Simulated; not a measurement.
# Cu4CdI, a composed functional: a self-consistent calculation at fixed positions

Program: an electronic-structure code (development build), plane waves with its own PAW datasets. The cell is a known structure type with other elements put in, at an estimated volume. It was generated, and needn't be a real material.

## Input

Lengths are in Å, energies in eV and positions fractional. Keys for the starting density, mixing and convergence are left out.

```yaml
crystal:
  lattice:
    - [0.0, 3.789898, 3.789898]
    - [3.789898, 0.0, 3.789898]
    - [3.789898, 3.789898, 0.0]
  atoms:
    - { symbol: Cu, position: [0.37423, 0.37423, 0.37423] }
    - { symbol: Cu, position: [0.87731, 0.37423, 0.37423] }
    - { symbol: Cu, position: [0.37423, 0.37423, 0.87731] }
    - { symbol: Cu, position: [0.37423, 0.87731, 0.37423] }
    - { symbol: Cd, position: [0.0, 0.0, 0.0] }
    - { symbol: I, position: [0.75, 0.75, 0.75] }
kpoints:
  mp_grid: { grid: [3, 3, 3], shift: [0, 0, 0] }
magnetization:
  spin_polarized: false
scf:
  occupations: { method: fermi_dirac }
hamiltonian:
  pseudopotentials: { kind: paw }
  xc:
    exchange: pbe
    correlation: pbe
    exx: { coeff: 0.289, omega: 0.26 }
basis:
  ecutwfc: 420
```

## Result

The hybrid ran on the mesh above. Its free energy and density were then corrected to a 4×4×4 mesh, by adding the change that a PBE run showed between the two meshes.

- Free energy: -42271.2357 eV per cell, -7045.2060 eV per atom (its zero depends on the PAW datasets)
- Valence electrons: 113
- k-points at the start of the run: 4
- Spin: not polarised

Electrons near each atom are the smooth valence density's integral over a sphere (radii in Å: Cu 1.40, Cd 1.40, I 1.40). The spheres may overlap, only waves up to 11 Å⁻¹ are summed, and the values aren't ionic charges.

| Atom | Electrons |
|---|---|
| Cu 1 | 18.43 |
| Cu 2 | 18.43 |
| Cu 3 | 18.43 |
| Cu 4 | 18.43 |
| Cd 5 | 18.70 |
| I 6 | 15.14 |

Long-wave Fourier components of the smooth valence density, as its integral over the cell times exp(-iG·r), in electrons:

| h k l | d, Å | Re | Im |
|---|---|---|---|
| 0 0 1 | 4.376 | -6.93 | -11.0 |
| 0 1 0 | 4.376 | -6.93 | -11.0 |
| 1 0 0 | 4.376 | -6.93 | -11.0 |
| 1 1 1 | 4.376 | -6.93 | 11.0 |
| 0 1 1 | 3.790 | 2.75 | 0.00 |
| 1 0 1 | 3.790 | 2.75 | 0.00 |
| 1 1 0 | 3.790 | 2.75 | 0.00 |
| 0 1 -1 | 2.680 | 21.6 | 0.00 |
| 1 0 -1 | 2.680 | 21.6 | 0.00 |
| 1 1 2 | 2.680 | 21.6 | 0.00 |
| 1 -1 0 | 2.680 | 21.6 | 0.00 |
| 1 2 1 | 2.680 | 21.6 | 0.00 |
| 2 1 1 | 2.680 | 21.6 | 0.00 |
| 0 1 2 | 2.285 | 28.6 | -25.4 |

This state isn't known to be the ground state.
